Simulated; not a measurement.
# Co6MgP4, r2SCAN: a self-consistent calculation at fixed positions

Program: an electronic-structure code (development build), plane waves with its own PAW datasets. The cell is a crystal's, with a point defect. It was generated, and needn't be a real material.

## Input

Lengths are in Å, energies in eV and positions fractional. Keys for the starting density, mixing and convergence are left out.

```yaml
crystal:
  lattice:
    - [3.476207, 5.941249, -0.002249]
    - [-3.498456, 5.954095, -0.133375]
    - [0.067061, -0.040046, 3.364634]
  atoms:
    - { symbol: Co, position: [0.582117, 0.906897, 0.959196] }
    - { symbol: Co, position: [0.944592, 0.502717, 0.937142] }
    - { symbol: Mg, position: [0.518064, 0.564601, 0.992367] }
    - { symbol: Co, position: [0.213904, 0.605206, 0.428492] }
    - { symbol: Co, position: [0.635409, 0.135632, 0.459268] }
    - { symbol: Co, position: [0.194433, 0.21528, 0.48295] }
    - { symbol: Co, position: [0.972915, 0.027944, 0.001375] }
    - { symbol: P, position: [0.807342, 0.37098, 0.471954] }
    - { symbol: P, position: [0.363605, 0.837393, 0.566562] }
    - { symbol: P, position: [0.801568, 0.829245, 0.522829] }
    - { symbol: P, position: [0.316792, 0.316048, 0.022501] }
kpoints:
  mp_grid: { grid: [3, 3, 5], shift: [0.5, 0.5, 0.5] }
magnetization:
  spin_polarized: false
scf:
  occupations: { method: fermi_dirac }
  lower_state_search: "off"
hamiltonian:
  pseudopotentials: { kind: paw }
  xc: r2scan
basis:
  ecutwfc: 500
```

## Result

- Free energy: -35751.1719 eV per cell, -3250.1065 eV per atom (its zero depends on the PAW datasets)
- Energy extrapolated to zero smearing: -35751.0307 eV per cell
- Valence electrons: 132
- k-points at the start of the run: 23
- Spin: not polarised

Electrons near each atom are the smooth valence density's integral over a sphere (radii in Å: Co 1.39, Mg 1.40, P 1.39). The spheres may overlap, only waves up to 11 Å⁻¹ are summed, and the values aren't ionic charges.

| Atom | Electrons |
|---|---|
| Co 1 | 17.49 |
| Co 2 | 17.06 |
| Mg 3 | 9.66 |
| Co 4 | 16.85 |
| Co 5 | 17.35 |
| Co 6 | 17.31 |
| Co 7 | 16.27 |
| P 8 | 4.89 |
| P 9 | 4.91 |
| P 10 | 5.86 |
| P 11 | 5.38 |

Long-wave Fourier components of the smooth valence density, as its integral over the cell times exp(-iG·r), in electrons:

| h k l | d, Å | Re | Im |
|---|---|---|---|
| 0 1 0 | 6.022 | 5.58 | -7.35 |
| 1 0 0 | 6.006 | 4.66 | -0.61 |
| 1 1 0 | 5.946 | -13.9 | 9.11 |
| 1 -1 0 | 3.485 | -9.27 | 24.4 |
| 1 2 0 | 3.450 | 0.52 | 10.9 |
| 2 1 0 | 3.442 | 0.36 | -8.78 |
| 0 0 1 | 3.362 | 3.66 | -1.31 |
| 0 2 0 | 3.011 | 21.3 | -22.3 |
| 2 0 0 | 3.003 | 7.91 | -21.1 |
| 0 1 -1 | 2.994 | 5.11 | 18.6 |
| 2 2 0 | 2.973 | 20.7 | 21.7 |
| 1 0 1 | 2.961 | -1.06 | 24.3 |
| 1 1 -1 | 2.956 | -11.2 | -11.6 |
| 1 0 -1 | 2.907 | 13.1 | 21.5 |

This state isn't known to be the ground state.
